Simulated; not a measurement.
# NiCl2, PBE: a self-consistent calculation at fixed positions

Program: an electronic-structure code (development build), plane waves with its own PAW datasets. The cell is a known structure type with other elements put in, then strained and with its atoms displaced. It was generated, and needn't be a real material.

## Input

Lengths are in Å, energies in eV and positions fractional. Keys for the starting density, mixing and convergence are left out.

```yaml
crystal:
  lattice:
    - [3.56331, 0.005646, -0.00401]
    - [-1.776766, 3.093777, 0.014736]
    - [-1.786557, 1.053314, 5.795292]
  atoms:
    - { symbol: Ni, position: [0.993465, 0.983092, 0.000841] }
    - { symbol: Cl, position: [0.620317, 0.441738, 0.75739] }
    - { symbol: Cl, position: [0.352009, 0.576091, 0.211709] }
kpoints:
  mp_grid: { grid: [6, 6, 3], shift: [0.0, 0.5, 0.0] }
magnetization:
  spin_polarized: false
scf:
  occupations: { method: fermi_dirac }
  lower_state_search: "off"
hamiltonian:
  pseudopotentials: { kind: paw }
  xc: pbe
basis:
  ecutwfc: 420
```

## Result

- Free energy: -7999.8432 eV per cell, -2666.6144 eV per atom (its zero depends on the PAW datasets)
- Energy extrapolated to zero smearing: -7999.7384 eV per cell
- Valence electrons: 32
- k-points at the start of the run: 54
- Spin: not polarised

Electrons near each atom are the smooth valence density's integral over a sphere (radii in Å: Ni 1.38, Cl 1.28). The spheres may overlap, only waves up to 11 Å⁻¹ are summed, and the values aren't ionic charges.

| Atom | Electrons |
|---|---|
| Ni 1 | 17.35 |
| Cl 2 | 6.16 |
| Cl 3 | 6.21 |

Long-wave Fourier components of the smooth valence density, as its integral over the cell times exp(-iG·r), in electrons:

| h k l | d, Å | Re | Im |
|---|---|---|---|
| 0 0 1 | 5.789 | 18.0 | 0.10 |
| 1 0 0 | 3.046 | 8.93 | 0.14 |
| 0 1 0 | 3.044 | 7.07 | 1.82 |
| 1 -1 -1 | 3.040 | 7.21 | -1.12 |
| 0 1 1 | 2.924 | 15.1 | 1.41 |
| 1 0 -1 | 2.912 | 17.5 | 0.58 |
| 1 -1 0 | 2.901 | 15.2 | -0.59 |
| 0 0 2 | 2.894 | 7.15 | -1.36 |
| 1 -1 -2 | 2.522 | 9.41 | -0.54 |
| 1 0 1 | 2.522 | 8.07 | -0.36 |
| 0 1 -1 | 2.511 | 9.48 | 1.81 |
| 0 1 2 | 2.321 | 15.9 | 1.70 |
| 1 0 -2 | 2.307 | 15.2 | 0.23 |
| 1 -1 1 | 2.299 | 15.6 | 0.13 |

This state isn't known to be the ground state.
